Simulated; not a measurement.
# TbO2, r2SCAN: a self-consistent calculation at fixed positions

Program: an electronic-structure code (development build), plane waves with its own PAW datasets. The cell is a known structure type with other elements put in, at an estimated volume. It was generated, and needn't be a real material.

## Input

Lengths are in Å, energies in eV and positions fractional. Keys for the starting density, mixing and convergence are left out.

```yaml
crystal:
  lattice:
    - [0.0, 2.62843943, 2.62843943]
    - [2.62843943, 0.0, 2.62843943]
    - [2.62843943, 2.62843943, 0.0]
  atoms:
    - { symbol: Tb, position: [0.0, 0.0, 0.0], spin: 7.0 }
    - { symbol: O, position: [0.25, 0.25, 0.25] }
    - { symbol: O, position: [0.75, 0.75, 0.75] }
kpoints:
  mp_grid: { grid: [6, 6, 6], shift: [0.0, 0.0, 0.0] }
magnetization:
  spin_polarized: true
scf:
  occupations: { method: gaussian, width: 0.059 }
hamiltonian:
  pseudopotentials: { kind: paw }
  xc: r2scan
basis:
  ecutwfc: 500
```

## Result

- Free energy: -11099.0259 eV per cell, -3699.6753 eV per atom (its zero depends on the PAW datasets)
- Energy extrapolated to zero smearing: -11099.0259 eV per cell
- Valence electrons: 31
- k-points at the start of the run: 16
- Spin: collinear
- Total spin moment of the cell: about 7.0 μB

Electrons near each atom are the smooth valence density's integral over a sphere (radii in Å: Tb 1.40, O 0.95). The spheres may overlap, only waves up to 11 Å⁻¹ are summed, and the values aren't ionic charges. The spin moments are the program's own, from other spheres that don't overlap.

| Atom | Electrons | Spin moment, μB |
|---|---|---|
| Tb 1 | 16.83 | 6.41 |
| O 2 | 5.75 | 0.27 |
| O 3 | 5.75 | 0.27 |

Long-wave Fourier components of the smooth valence density, as its integral over the cell times exp(-iG·r), in electrons:

| h k l | d, Å | Re | Im |
|---|---|---|---|
| 0 1 0 | 3.035 | 11.5 | 0.00 |
| 1 0 0 | 3.035 | 11.5 | 0.00 |
| 1 1 1 | 3.035 | 11.5 | 0.00 |
| 0 0 1 | 3.035 | 11.5 | 0.00 |
| 0 1 1 | 2.628 | 1.86 | 0.00 |
| 1 0 1 | 2.628 | 1.86 | 0.00 |
| 1 1 0 | 2.628 | 1.86 | 0.00 |
| 1 1 2 | 1.859 | 12.2 | 0.00 |
| 1 -1 0 | 1.859 | 12.2 | 0.00 |
| 1 2 1 | 1.859 | 12.2 | 0.00 |
| 2 1 1 | 1.859 | 12.2 | 0.00 |
| 0 1 -1 | 1.859 | 12.2 | 0.00 |
| 1 0 -1 | 1.859 | 12.2 | 0.00 |
| 1 2 2 | 1.585 | 5.03 | 0.00 |

This state isn't known to be the ground state. An open f shell has many self-consistent states, and a run often ends in a higher one.
